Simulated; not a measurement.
# In3Ni2, a composed functional: a self-consistent calculation at fixed positions

Program: an electronic-structure code (development build), plane waves with its own PAW datasets. The cell matches entry 1538148 of the Crystallography Open Database, at 0.975 times its volume per atom.

## Input

Lengths are in Å, energies in eV and positions fractional. Keys for the starting density, mixing and convergence are left out.

```yaml
crystal:
  lattice:
    - [4.35070462, 0.0, 0.0]
    - [-2.17535231, 3.7678173, 0.0]
    - [0.0, 0.0, 5.25119237]
  atoms:
    - { symbol: In, position: [0.0, 0.0, 0.0] }
    - { symbol: In, position: [0.3333, 0.6667, 0.641] }
    - { symbol: In, position: [0.6667, 0.3333, 0.359] }
    - { symbol: Ni, position: [0.3333, 0.6667, 0.135], spin: 2.0 }
    - { symbol: Ni, position: [0.6667, 0.3333, 0.865], spin: 2.0 }
kpoints:
  mp_grid: { grid: [3, 3, 2], shift: [0, 0, 0] }
magnetization:
  spin_polarized: true
scf:
  occupations: { method: gaussian, width: 0.0114 }
hamiltonian:
  pseudopotentials: { kind: paw }
  xc:
    exchange: pbe
    correlation: pbe
    exx: { coeff: 0.328, omega: 0.212 }
basis:
  ecutwfc: 420
```

## Result

The hybrid ran on the mesh above. Its free energy and density were then corrected to a 5×5×4 mesh, by adding the change that a PBE run showed between the two meshes.

- Free energy: -28484.5568 eV per cell, -5696.9114 eV per atom (its zero depends on the PAW datasets)
- Valence electrons: 75
- k-points at the start of the run: 8
- Spin: collinear, with every site's spin moment under 0.01 μB

Electrons near each atom are the smooth valence density's integral over a sphere (radii in Å: In 1.40, Ni 1.38). The spheres may overlap, only waves up to 11 Å⁻¹ are summed, and the values aren't ionic charges.

| Atom | Electrons |
|---|---|
| In 1 | 11.68 |
| In 2 | 11.60 |
| In 3 | 11.60 |
| Ni 4 | 17.79 |
| Ni 5 | 17.79 |

Long-wave Fourier components of the smooth valence density, as its integral over the cell times exp(-iG·r), in electrons:

| h k l | d, Å | Re | Im |
|---|---|---|---|
| 0 0 1 | 5.251 | 18.8 | 0.00 |
| 1 -1 0 | 3.768 | -15.1 | 0.00 |
| 0 1 0 | 3.768 | -15.1 | 0.00 |
| 1 0 0 | 3.768 | -15.1 | 0.00 |
| 1 -1 1 | 3.061 | 11.1 | 0.00 |
| 1 -1 -1 | 3.061 | -4.34 | 0.00 |
| 0 1 1 | 3.061 | 11.1 | 0.00 |
| 0 1 -1 | 3.061 | -4.34 | 0.00 |
| 1 0 1 | 3.061 | -4.34 | 0.00 |
| 1 0 -1 | 3.061 | 11.1 | 0.00 |
| 0 0 2 | 2.626 | 0.86 | 0.00 |
| 1 -2 0 | 2.175 | 38.5 | 0.00 |
| 2 -1 0 | 2.175 | 38.5 | 0.00 |
| 1 1 0 | 2.175 | 38.5 | 0.00 |

This state isn't known to be the ground state.
